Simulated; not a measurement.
# Pt2Sb2Ba2, a composed functional: a self-consistent calculation at fixed positions

Program: an electronic-structure code (development build), plane waves with its own PAW datasets. The cell is a known structure type with other elements put in, at an estimated volume. It was generated, and needn't be a real material.

## Input

Lengths are in Å, energies in eV and positions fractional. Keys for the starting density, mixing and convergence are left out.

```yaml
crystal:
  lattice:
    - [2.408068, 4.170892, 0.0]
    - [-2.408068, 4.170892, 0.0]
    - [0.0, 0.0, 9.137417]
  atoms:
    - { symbol: Pt, position: [0.0, 0.0, 0.0] }
    - { symbol: Pt, position: [0.0, 0.0, 0.5] }
    - { symbol: Sb, position: [0.3333, 0.3334, 0.75] }
    - { symbol: Sb, position: [0.6666, 0.6667, 0.25] }
    - { symbol: Ba, position: [0.3333, 0.3334, 0.25] }
    - { symbol: Ba, position: [0.6666, 0.6667, 0.75] }
kpoints:
  mp_grid: { grid: [4, 4, 2], shift: [0.0, 0.0, 0.0] }
magnetization:
  spin_polarized: false
scf:
  occupations: { method: fermi_dirac }
  lower_state_search: "off"
hamiltonian:
  pseudopotentials: { kind: paw }
  xc: { exchange: r2scan, correlation: pbesol }
basis:
  ecutwfc: 500
```

## Result

- Free energy: -50061.3105 eV per cell, -8343.5517 eV per atom (its zero depends on the PAW datasets)
- Energy extrapolated to zero smearing: -50061.2224 eV per cell
- Valence electrons: 86
- k-points at the start of the run: 14
- Spin: not polarised

Electrons near each atom are the smooth valence density's integral over a sphere (radii in Å: Pt 1.40, Sb 1.40, Ba 1.40). The spheres may overlap, only waves up to 11 Å⁻¹ are summed, and the values aren't ionic charges.

| Atom | Electrons |
|---|---|
| Pt 1 | 16.69 |
| Pt 2 | 16.69 |
| Sb 3 | 13.22 |
| Sb 4 | 13.22 |
| Ba 5 | 7.60 |
| Ba 6 | 7.60 |

Long-wave Fourier components of the smooth valence density, as the integral over the cell of the density times exp(-iG·r), in electrons:

| h k l | d, Å | Re | Im |
|---|---|---|---|
| 0 0 2 | 4.569 | -6.36 | 0.00 |
| 0 1 0 | 4.171 | 11.1 | 0.01 |
| 1 0 0 | 4.171 | 11.1 | -0.01 |
| 1 1 0 | 4.171 | 11.1 | 0.00 |
| 0 1 1 | 3.794 | 9.82 | 0.00 |
| 0 1 -1 | 3.794 | -9.82 | 0.00 |
| 1 0 1 | 3.794 | 9.82 | 0.00 |
| 1 0 -1 | 3.794 | -9.82 | 0.00 |
| 1 1 1 | 3.794 | -9.82 | 0.00 |
| 1 1 -1 | 3.794 | 9.82 | 0.00 |
| 0 1 2 | 3.080 | 35.0 | 0.00 |
| 0 1 -2 | 3.080 | 35.0 | 0.00 |
| 1 0 2 | 3.080 | 35.0 | 0.00 |
| 1 0 -2 | 3.080 | 35.0 | 0.00 |

This state isn't known to be the ground state.
